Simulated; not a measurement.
# TiRb2Br6, PBE0: a self-consistent calculation at fixed positions

Program: an electronic-structure code (development build), plane waves with its own PAW datasets. The cell is a known structure type with other elements put in, then strained and with its atoms displaced. It was generated, and needn't be a real material.

## Input

Lengths are in Å, energies in eV and positions fractional. Keys for the starting density, mixing and convergence are left out.

```yaml
crystal:
  lattice:
    - [0.077345, 4.897318, 4.752622]
    - [4.95406, -0.063663, 4.89363]
    - [5.278028, 5.362294, -0.387631]
  atoms:
    - { symbol: Ti, position: [0.00909, 0.998222, 0.011361] }
    - { symbol: Rb, position: [0.270047, 0.267211, 0.246094] }
    - { symbol: Rb, position: [0.758089, 0.75364, 0.756294] }
    - { symbol: Br, position: [0.793989, 0.217332, 0.209391] }
    - { symbol: Br, position: [0.276742, 0.748247, 0.246459] }
    - { symbol: Br, position: [0.19366, 0.783753, 0.742741] }
    - { symbol: Br, position: [0.738777, 0.239936, 0.759196] }
    - { symbol: Br, position: [0.227078, 0.258887, 0.763145] }
    - { symbol: Br, position: [0.777609, 0.748142, 0.254261] }
kpoints:
  mp_grid: { grid: [2, 2, 2], shift: [0, 0, 0] }
magnetization:
  spin_polarized: false
scf:
  occupations: { method: fermi_dirac }
hamiltonian:
  pseudopotentials: { kind: paw }
  xc: pbe0
basis:
  ecutwfc: 420
```

## Result

The hybrid ran on the mesh above. Its free energy and density were then corrected to a 3×3×3 mesh, by adding the change that a PBE run showed between the two meshes.

- Free energy: -25760.5883 eV per cell, -2862.2876 eV per atom (its zero depends on the PAW datasets)
- Valence electrons: 72
- k-points at the start of the run: 8
- Spin: not polarised

Electrons near each atom are the smooth valence density's integral over a sphere (radii in Å: Ti 1.40, Rb 1.40, Br 1.40). The spheres may overlap, only waves up to 11 Å⁻¹ are summed, and the values aren't ionic charges.

| Atom | Electrons |
|---|---|
| Ti 1 | 11.20 |
| Rb 2 | 7.46 |
| Rb 3 | 7.47 |
| Br 4 | 6.36 |
| Br 5 | 6.13 |
| Br 6 | 6.17 |
| Br 7 | 6.13 |
| Br 8 | 6.18 |
| Br 9 | 6.18 |

Long-wave Fourier components of the smooth valence density, as its integral over the cell times exp(-iG·r), in electrons:

| h k l | d, Å | Re | Im |
|---|---|---|---|
| 0 0 1 | 6.321 | 12.7 | -0.40 |
| 0 1 0 | 5.812 | 11.7 | 0.25 |
| 1 1 1 | 5.711 | 10.5 | -1.16 |
| 1 0 0 | 5.604 | 13.2 | -0.39 |
| 1 0 1 | 5.130 | 6.30 | 1.93 |
| 0 1 1 | 5.062 | 7.60 | -1.67 |
| 1 1 0 | 4.993 | 6.93 | 2.18 |
| 0 1 -1 | 3.773 | 10.5 | -1.87 |
| 1 1 2 | 3.745 | 10.8 | -6.78 |
| 1 0 -1 | 3.634 | 11.4 | -0.43 |
| 1 2 1 | 3.481 | 10.3 | -3.51 |
| 1 -1 0 | 3.476 | 11.3 | -0.35 |
| 2 1 1 | 3.410 | 9.77 | -0.97 |
| 1 0 2 | 3.258 | 6.10 | -1.64 |

This state isn't known to be the ground state.
